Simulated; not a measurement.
# Se2GaRb, r2SCAN: a self-consistent calculation at fixed positions

Program: an electronic-structure code (development build), plane waves with its own PAW datasets. The cell is a known structure type with other elements put in, then strained and with its atoms displaced. It was generated, and needn't be a real material. It carries a charge of +1 e.

## Input

Lengths are in Å, energies in eV and positions fractional. Keys for the starting density, mixing and convergence are left out.

```yaml
crystal:
  lattice:
    - [4.120195, -0.051021, 0.043613]
    - [-2.104283, 3.630553, 0.018882]
    - [0.111964, -2.314476, 7.627565]
  atoms:
    - { symbol: Se, position: [0.219891, 0.458962, 0.698899], spin: 0.25 }
    - { symbol: Se, position: [0.757457, 0.534428, 0.305047], spin: 0.25 }
    - { symbol: Ga, position: [0.510626, 0.002434, 0.494575], spin: 0.25 }
    - { symbol: Rb, position: [0.02274, 0.02125, 0.000356], spin: 0.25 }
kpoints:
  mp_grid: { grid: [5, 5, 3], shift: [0.5, 0.0, 0.5] }
magnetization:
  spin_polarized: true
scf:
  occupations: { method: fermi_dirac, width: 0.0738 }
hamiltonian:
  pseudopotentials: { kind: paw }
  xc: r2scan
basis:
  ecutwfc: 500
total_charge: 1.0
```

## Result

- Free energy: -18032.8614 eV per cell, -4508.2153 eV per atom (its zero depends on the PAW datasets)
- Energy extrapolated to zero smearing: -18032.8273 eV per cell
- Valence electrons: 53
- k-points at the start of the run: 38
- Spin: collinear
- Total spin moment of the cell: about 1.0 μB

Electrons near each atom are the smooth valence density's integral over a sphere (radii in Å: Se 1.40, Ga 1.40, Rb 1.40). The spheres may overlap, only waves up to 11 Å⁻¹ are summed, and the values aren't ionic charges. The spin moments are the program's own, from other spheres that don't overlap.

| Atom | Electrons | Spin moment, μB |
|---|---|---|
| Se 1 | 14.69 | 0.42 |
| Se 2 | 14.73 | 0.30 |
| Ga 3 | 11.43 | -0.04 |
| Rb 4 | 7.44 | 0.02 |

Long-wave Fourier components of the smooth valence density, as the integral over the cell of the density times exp(-iG·r), in electrons:

| h k l | d, Å | Re | Im |
|---|---|---|---|
| 0 0 1 | 7.652 | -14.1 | -0.31 |
| 0 0 2 | 3.826 | -4.12 | 1.15 |
| 1 -1 0 | 3.567 | -1.79 | 0.59 |
| 0 1 -1 | 3.547 | -2.39 | -0.12 |
| 1 0 0 | 3.513 | -1.91 | 0.15 |
| 0 1 0 | 3.461 | -8.46 | -1.28 |
| 1 -1 1 | 3.455 | -8.52 | -1.10 |
| 1 0 -1 | 3.353 | -8.49 | -3.53 |
| 1 0 1 | 3.053 | 32.9 | 0.23 |
| 1 -1 -1 | 3.049 | 33.0 | 0.43 |
| 0 1 -2 | 3.020 | 32.9 | -0.39 |
| 0 1 1 | 2.867 | 6.49 | -0.59 |
| 1 -1 2 | 2.850 | 6.07 | 0.10 |
| 1 0 -2 | 2.762 | 5.86 | 1.70 |

This state isn't known to be the ground state.
